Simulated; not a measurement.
# Cl2O4Lu2, PBE: a self-consistent calculation at fixed positions

Program: an electronic-structure code (development build), plane waves with its own PAW datasets. The cell is a known structure type with other elements put in, then strained and with its atoms displaced. It was generated, and needn't be a real material.

## Input

Lengths are in Å, energies in eV and positions fractional. Keys for the starting density, mixing and convergence are left out.

```yaml
crystal:
  lattice:
    - [3.893706, 0.004203, 0.112726]
    - [1.936515, -9.972148, 0.156048]
    - [-0.109267, 0.039282, -3.883273]
  atoms:
    - { symbol: Cl, position: [0.188531, 0.629356, 0.75368] }
    - { symbol: Cl, position: [0.831739, 0.372274, 0.247042] }
    - { symbol: O, position: [0.03747, 0.929301, 0.737655] }
    - { symbol: O, position: [0.958671, 0.072088, 0.245093] }
    - { symbol: Lu, position: [0.921613, 0.154547, 0.749252] }
    - { symbol: Lu, position: [0.07264, 0.843583, 0.2528] }
    - { symbol: O, position: [0.415227, 0.166251, 0.76232] }
    - { symbol: O, position: [0.578983, 0.840381, 0.247038] }
kpoints:
  mp_grid: { grid: [5, 2, 5], shift: [0.5, 0.5, 0.5] }
magnetization:
  spin_polarized: false
scf:
  occupations: { method: fermi_dirac }
  lower_state_search: "off"
hamiltonian:
  pseudopotentials: { kind: paw }
  xc: pbe
basis:
  ecutwfc: 420
```

## Result

- Free energy: -33895.2728 eV per cell, -4236.9091 eV per atom (its zero depends on the PAW datasets)
- Energy extrapolated to zero smearing: -33895.0283 eV per cell
- Valence electrons: 88
- k-points at the start of the run: 25
- Spin: not polarised

Electrons near each atom are the smooth valence density's integral over a sphere (radii in Å: Cl 1.28, O 0.95, Lu 1.40). The spheres may overlap, only waves up to 11 Å⁻¹ are summed, and the values aren't ionic charges.

| Atom | Electrons |
|---|---|
| Cl 1 | 6.05 |
| Cl 2 | 6.03 |
| O 3 | 5.61 |
| O 4 | 5.60 |
| Lu 5 | 23.56 |
| Lu 6 | 23.55 |
| O 7 | 5.65 |
| O 8 | 5.65 |

Long-wave Fourier components of the smooth valence density, as its integral over the cell times exp(-iG·r), in electrons:

| h k l | d, Å | Re | Im |
|---|---|---|---|
| 0 1 0 | 9.973 | 34.2 | 0.03 |
| 0 2 0 | 4.986 | -14.4 | -0.03 |
| 0 0 1 | 3.878 | 0.02 | -0.01 |
| 1 0 0 | 3.819 | 39.2 | 0.32 |
| 1 1 0 | 3.815 | 37.9 | 0.69 |
| 0 1 -1 | 3.639 | -29.4 | -0.71 |
| 0 1 1 | 3.590 | 28.7 | -0.63 |
| 1 -1 0 | 3.361 | 3.78 | 0.61 |
| 1 2 0 | 3.353 | 3.24 | 0.67 |
| 0 3 0 | 3.324 | -36.8 | -0.16 |
| 0 2 -1 | 3.092 | -40.8 | -0.87 |
| 0 2 1 | 3.032 | 39.8 | -0.80 |
| 1 1 -1 | 2.805 | -5.03 | -0.86 |
| 1 0 -1 | 2.795 | 2.38 | 0.56 |

This state isn't known to be the ground state.
